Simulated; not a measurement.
# YRbSe2, r2SCAN: a self-consistent calculation at fixed positions

Program: an electronic-structure code (development build), plane waves with its own PAW datasets. The cell is a known structure type with other elements put in, at an estimated volume, with no exact symmetry. It was generated, and needn't be a real material.

## Input

Lengths are in Å, energies in eV and positions fractional. Keys for the starting density, mixing and convergence are left out.

```yaml
crystal:
  lattice:
    - [4.16072649, 0.05007698, -0.01183304]
    - [-2.03699533, 3.70280195, -0.03786716]
    - [-2.08816923, 1.12245992, 7.96421516]
  atoms:
    - { symbol: "Y", position: [0.506118, 0.501204, 0.49662] }
    - { symbol: Rb, position: [0.984412, 0.979114, 0.987553] }
    - { symbol: Se, position: [0.2251, 0.732227, 0.692181] }
    - { symbol: Se, position: [0.77854, 0.246467, 0.306368] }
kpoints:
  mp_grid: { grid: [5, 5, 3], shift: [0.0, 0.5, 0.0] }
magnetization:
  spin_polarized: false
scf:
  occupations: { method: gaussian, width: 0.0176 }
  lower_state_search: "off"
hamiltonian:
  pseudopotentials: { kind: paw }
  xc: r2scan
basis:
  ecutwfc: 500
```

## Result

- Free energy: -18102.0122 eV per cell, -4525.5030 eV per atom (its zero depends on the PAW datasets)
- Energy extrapolated to zero smearing: -18102.0122 eV per cell
- Valence electrons: 52
- k-points at the start of the run: 38
- Spin: not polarised

Electrons near each atom are the smooth valence density's integral over a sphere (radii in Å: Y 1.40, Rb 1.40, Se 1.40). The spheres may overlap, only waves up to 11 Å⁻¹ are summed, and the values aren't ionic charges.

| Atom | Electrons |
|---|---|
| Y 1 | 8.75 |
| Rb 2 | 7.47 |
| Se 3 | 15.17 |
| Se 4 | 15.16 |

Long-wave Fourier components of the smooth valence density, as its integral over the cell times exp(-iG·r), in electrons:

| h k l | d, Å | Re | Im |
|---|---|---|---|
| 0 0 1 | 7.971 | -12.4 | 0.36 |
| 0 0 2 | 3.986 | -7.13 | 0.97 |
| 0 1 0 | 3.695 | -2.27 | 0.67 |
| 1 0 0 | 3.618 | 3.00 | 0.69 |
| 1 -1 -1 | 3.553 | 4.58 | -0.71 |
| 0 1 1 | 3.534 | -11.2 | -0.47 |
| 1 0 -1 | 3.524 | -12.6 | 0.11 |
| 1 -1 0 | 3.450 | -12.7 | 1.51 |
| 0 1 -1 | 3.196 | 31.8 | 1.45 |
| 1 0 1 | 3.105 | 29.1 | 0.53 |
| 1 -1 -2 | 3.072 | 27.9 | -2.81 |
| 1 0 -2 | 2.934 | 10.3 | -0.05 |
| 0 1 2 | 2.906 | 13.6 | 2.09 |
| 1 -1 1 | 2.884 | 8.83 | -0.52 |

This state isn't known to be the ground state.
